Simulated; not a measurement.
# NiHf, PBE: a self-consistent calculation at fixed positions

Program: an electronic-structure code (development build), plane waves with its own PAW datasets. The cell is a known structure type with other elements put in, then strained and with its atoms displaced. It was generated, and needn't be a real material.

## Input

Lengths are in Å, energies in eV and positions fractional. Keys for the starting density, mixing and convergence are left out.

```yaml
crystal:
  lattice:
    - [3.236988, 0.00935, -0.036691]
    - [0.00935, 3.210322, -0.009712]
    - [-0.036691, -0.009712, 3.220309]
  atoms:
    - { symbol: Ni, position: [0.067247, 0.029604, 0.925751] }
    - { symbol: Hf, position: [0.557872, 0.572159, 0.403125] }
kpoints:
  mp_grid: { grid: [6, 6, 6], shift: [0.0, 0.5, 0.5] }
magnetization:
  spin_polarized: false
scf:
  occupations: { method: fermi_dirac }
  lower_state_search: "off"
hamiltonian:
  pseudopotentials: { kind: paw }
  xc: pbe
basis:
  ecutwfc: 420
```

## Result

- Free energy: -21561.8966 eV per cell, -10780.9483 eV per atom (its zero depends on the PAW datasets)
- Energy extrapolated to zero smearing: -21561.8680 eV per cell
- Valence electrons: 44
- k-points at the start of the run: 108
- Spin: not polarised

Electrons near each atom are the smooth valence density's integral over a sphere (radii in Å: Ni 1.38, Hf 1.40). The spheres may overlap, only waves up to 11 Å⁻¹ are summed, and the values aren't ionic charges.

| Atom | Electrons |
|---|---|
| Ni 1 | 17.73 |
| Hf 2 | 23.98 |

Long-wave Fourier components of the smooth valence density, as its integral over the cell times exp(-iG·r), in electrons:

| h k l | d, Å | Re | Im |
|---|---|---|---|
| 1 0 0 | 3.236 | -4.13 | 0.67 |
| 0 0 1 | 3.220 | -2.28 | -4.04 |
| 0 1 0 | 3.210 | -2.43 | 5.36 |
| 1 0 -1 | 2.309 | 15.3 | -20.7 |
| 1 1 0 | 2.286 | 19.0 | -16.8 |
| 0 1 -1 | 2.280 | 16.0 | -19.2 |
| 1 -1 0 | 2.273 | 25.0 | -1.47 |
| 0 1 1 | 2.267 | 24.7 | 5.33 |
| 1 0 1 | 2.257 | 24.8 | 3.84 |
| 1 1 -1 | 1.882 | 3.04 | 2.53 |
| 1 -1 -1 | 1.867 | -2.26 | -0.77 |
| 1 -1 1 | 1.847 | 0.96 | -4.88 |
| 1 1 1 | 1.846 | -1.22 | 0.91 |
| 2 0 0 | 1.618 | 12.4 | -12.3 |

This state isn't known to be the ground state.
